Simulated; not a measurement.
# NdO6C3H3, r2SCAN: a self-consistent calculation at fixed positions

Program: an electronic-structure code (development build), plane waves with its own PAW datasets. The cell is strained, with displaced atoms. It was generated, and needn't be a real material.

## Input

Lengths are in Å, energies in eV and positions fractional. Keys for the starting density, mixing and convergence are left out.

```yaml
crystal:
  lattice:
    - [5.283372, 3.038835, 1.330038]
    - [-5.282768, 3.031963, 1.343189]
    - [-0.005649, -6.087936, 1.375298]
  atoms:
    - { symbol: Nd, position: [0.794281, 0.798548, 0.803274] }
    - { symbol: O, position: [0.212633, 0.21611, 0.465792] }
    - { symbol: O, position: [0.454763, 0.201075, 0.203769] }
    - { symbol: O, position: [0.221525, 0.471915, 0.22332] }
    - { symbol: O, position: [0.919571, 0.514204, 0.916217] }
    - { symbol: O, position: [0.910394, 0.916207, 0.509605] }
    - { symbol: O, position: [0.527791, 0.927412, 0.92259] }
    - { symbol: C, position: [0.18725, 0.649847, 0.193966] }
    - { symbol: C, position: [0.177192, 0.177503, 0.629363] }
    - { symbol: C, position: [0.635694, 0.179919, 0.178716] }
    - { symbol: H, position: [0.401814, 0.934585, 0.408933] }
    - { symbol: H, position: [0.420757, 0.420704, 0.93972] }
    - { symbol: H, position: [0.926753, 0.411945, 0.416161] }
kpoints:
  mp_grid: { grid: [5, 5, 5], shift: [0.5, 0.0, 0.5] }
magnetization:
  spin_polarized: false
scf:
  occupations: { method: fermi_dirac, width: 0.1465 }
  lower_state_search: standard
hamiltonian:
  pseudopotentials: { kind: paw }
  xc: r2scan
basis:
  ecutwfc: 500
```

## Result

- Free energy: -11560.6234 eV per cell, -889.2787 eV per atom (its zero depends on the PAW datasets)
- Energy extrapolated to zero smearing: -11560.3153 eV per cell
- Valence electrons: 65
- k-points at the start of the run: 63
- Spin: not polarised

Electrons near each atom are the smooth valence density's integral over a sphere (radii in Å: Nd 1.40, O 0.95, C 1.06, H 0.66). The spheres may overlap, only waves up to 11 Å⁻¹ are summed, and the values aren't ionic charges.

| Atom | Electrons |
|---|---|
| Nd 1 | 11.35 |
| O 2 | 6.08 |
| O 3 | 6.01 |
| O 4 | 5.97 |
| O 5 | 6.01 |
| O 6 | 6.02 |
| O 7 | 6.05 |
| C 8 | 5.56 |
| C 9 | 5.77 |
| C 10 | 5.75 |
| H 11 | 0.94 |
| H 12 | 0.82 |
| H 13 | 0.91 |

Long-wave Fourier components of the smooth valence density, as the integral over the cell of the density times exp(-iG·r), in electrons:

| h k l | d, Å | Re | Im |
|---|---|---|---|
| 1 -1 0 | 5.283 | 8.49 | 0.55 |
| 1 0 -1 | 5.274 | 8.68 | 0.89 |
| 0 1 -1 | 5.268 | 8.65 | 0.45 |
| 0 0 1 | 3.712 | 3.42 | -1.26 |
| 0 1 0 | 3.699 | 3.96 | -0.60 |
| 1 0 0 | 3.693 | 2.96 | -0.57 |
| 2 -1 -1 | 3.050 | -7.33 | 1.80 |
| 1 -2 1 | 3.046 | -6.96 | -1.63 |
| 1 -1 -1 | 3.041 | -14.2 | -8.99 |
| 1 1 -2 | 3.041 | -6.37 | -0.76 |
| 1 -1 1 | 3.033 | -14.5 | 7.74 |
| 1 1 -1 | 3.015 | -14.5 | 8.88 |
| 2 -2 0 | 2.642 | 15.0 | 1.10 |
| 1 0 -2 | 2.638 | 11.9 | -1.00 |

This state isn't known to be the ground state. Spin polarisation was switched off, and a magnetic state may lie much lower.
